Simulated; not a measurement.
# Li4Zn4, r2SCAN: a self-consistent calculation at fixed positions

Program: an electronic-structure code (development build), plane waves with its own PAW datasets. The cell is strained, with displaced atoms. It was generated, and needn't be a real material.

## Input

Lengths are in Å, energies in eV and positions fractional. Keys for the starting density, mixing and convergence are left out.

```yaml
crystal:
  lattice:
    - [-3.135135, 6.373486, 3.320034]
    - [3.007947, 0.015335, 3.162177]
    - [2.905392, 3.012927, 0.11789]
  atoms:
    - { symbol: Li, position: [0.987189, 0.966296, 0.048237] }
    - { symbol: Li, position: [0.500769, 0.475022, 0.982069] }
    - { symbol: Li, position: [0.131106, 0.36351, 0.250227] }
    - { symbol: Li, position: [0.628235, 0.875214, 0.235387] }
    - { symbol: Zn, position: [0.253334, 0.753945, 0.51407] }
    - { symbol: Zn, position: [0.744404, 0.268334, 0.509195] }
    - { symbol: Zn, position: [0.363817, 0.126562, 0.741736] }
    - { symbol: Zn, position: [0.873245, 0.647107, 0.746935] }
kpoints:
  mp_grid: { grid: [3, 5, 5], shift: [0.0, 0.5, 0.0] }
magnetization:
  spin_polarized: false
scf:
  occupations: { method: fermi_dirac }
  lower_state_search: "off"
hamiltonian:
  pseudopotentials: { kind: paw }
  xc: r2scan
basis:
  ecutwfc: 500
```

## Result

- Free energy: -14124.6388 eV per cell, -1765.5799 eV per atom (its zero depends on the PAW datasets)
- Energy extrapolated to zero smearing: -14124.6034 eV per cell
- Valence electrons: 60
- k-points at the start of the run: 38
- Spin: not polarised

Electrons near each atom are the smooth valence density's integral over a sphere (radii in Å: Li 1.40, Zn 1.40). The spheres may overlap, only waves up to 11 Å⁻¹ are summed, and the values aren't ionic charges.

| Atom | Electrons |
|---|---|
| Li 1 | 2.83 |
| Li 2 | 2.82 |
| Li 3 | 2.81 |
| Li 4 | 2.85 |
| Zn 5 | 11.31 |
| Zn 6 | 11.30 |
| Zn 7 | 11.31 |
| Zn 8 | 11.30 |

Long-wave Fourier components of the smooth valence density, as its integral over the cell times exp(-iG·r), in electrons:

| h k l | d, Å | Re | Im |
|---|---|---|---|
| 1 0 0 | 7.342 | -0.18 | -0.26 |
| 0 1 0 | 3.732 | 0.17 | 0.86 |
| 2 0 0 | 3.671 | -16.3 | 14.5 |
| 0 1 1 | 3.607 | -0.37 | 0.31 |
| 1 0 1 | 3.598 | 1.15 | 0.06 |
| 1 1 1 | 3.568 | -14.5 | -11.2 |
| 1 -1 0 | 3.555 | -11.9 | -16.3 |
| 0 0 1 | 3.395 | -14.6 | 15.0 |
| 1 1 0 | 3.138 | -0.05 | 0.34 |
| 2 0 1 | 3.088 | 0.07 | -3.05 |
| 1 -1 -1 | 2.985 | -0.22 | 1.43 |
| 2 1 1 | 2.919 | -1.00 | -2.19 |
| 2 -1 0 | 2.845 | 1.86 | 0.27 |
| 1 0 -1 | 2.738 | -0.16 | 0.84 |

This state isn't known to be the ground state.
